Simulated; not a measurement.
# Ta2O5, r2SCAN0: a self-consistent calculation at fixed positions

Program: an electronic-structure code (development build), plane waves with its own PAW datasets. The cell is strained, with displaced atoms. It was generated, and needn't be a real material.

## Input

Lengths are in Å, energies in eV and positions fractional. Keys for the starting density, mixing and convergence are left out.

```yaml
crystal:
  lattice:
    - [2.61727966, 2.27755584, -0.05824615]
    - [2.66471932, -2.33030672, -0.00092127]
    - [1.91105809, 0.0493773, -5.61061611]
  atoms:
    - { symbol: Ta, position: [0.21150924, 0.20684098, 0.73901272] }
    - { symbol: Ta, position: [0.79290515, 0.79958244, 0.27035292] }
    - { symbol: O, position: [0.34967078, 0.02728818, 0.0634727] }
    - { symbol: O, position: [0.983938, 0.64226172, 0.9296758] }
    - { symbol: O, position: [0.78048198, 0.39601519, 0.6773261] }
    - { symbol: O, position: [0.59924141, 0.23317086, 0.31878429] }
    - { symbol: O, position: [0.19590222, 0.81318184, 0.50790978] }
kpoints:
  mp_grid: { grid: [3, 3, 2], shift: [0, 0, 0] }
magnetization:
  spin_polarized: false
scf:
  occupations: { method: fermi_dirac }
hamiltonian:
  pseudopotentials: { kind: paw }
  xc: r2scan0
basis:
  ecutwfc: 500
```

## Result

The hybrid ran on the mesh above. Its free energy and density were then corrected to a 5×5×3 mesh, by adding the change that an r2SCAN run showed between the two meshes.

- Free energy: -22722.1898 eV per cell, -3246.0271 eV per atom (its zero depends on the PAW datasets)
- Valence electrons: 56
- k-points at the start of the run: 10
- Spin: not polarised

Electrons near each atom are the smooth valence density's integral over a sphere (radii in Å: Ta 1.40, O 0.95). The spheres may overlap, only waves up to 11 Å⁻¹ are summed, and the values aren't ionic charges.

| Atom | Electrons |
|---|---|
| Ta 1 | 12.18 |
| Ta 2 | 12.04 |
| O 3 | 5.85 |
| O 4 | 5.83 |
| O 5 | 6.13 |
| O 6 | 6.11 |
| O 7 | 5.87 |

Long-wave Fourier components of the smooth valence density, as its integral over the cell times exp(-iG·r), in electrons:

| h k l | d, Å | Re | Im |
|---|---|---|---|
| 0 0 1 | 5.588 | -2.03 | 0.52 |
| 0 1 0 | 3.428 | 4.48 | -0.39 |
| 1 0 0 | 3.336 | 4.20 | -0.54 |
| 0 1 1 | 3.243 | 10.1 | -6.01 |
| 1 0 1 | 3.228 | 11.0 | 5.07 |
| 0 0 2 | 2.794 | -6.80 | 0.36 |
| 0 1 -1 | 2.681 | -6.56 | 7.41 |
| 1 1 1 | 2.622 | -0.55 | -0.13 |
| 1 0 -1 | 2.601 | -6.79 | -8.37 |
| 1 1 0 | 2.490 | -6.42 | -0.02 |
| 1 0 2 | 2.453 | -2.32 | -7.88 |
| 0 1 2 | 2.431 | -1.87 | 7.55 |
| 1 -1 0 | 2.303 | -2.59 | -14.0 |
| 1 1 2 | 2.273 | -4.35 | -1.40 |

This state isn't known to be the ground state.
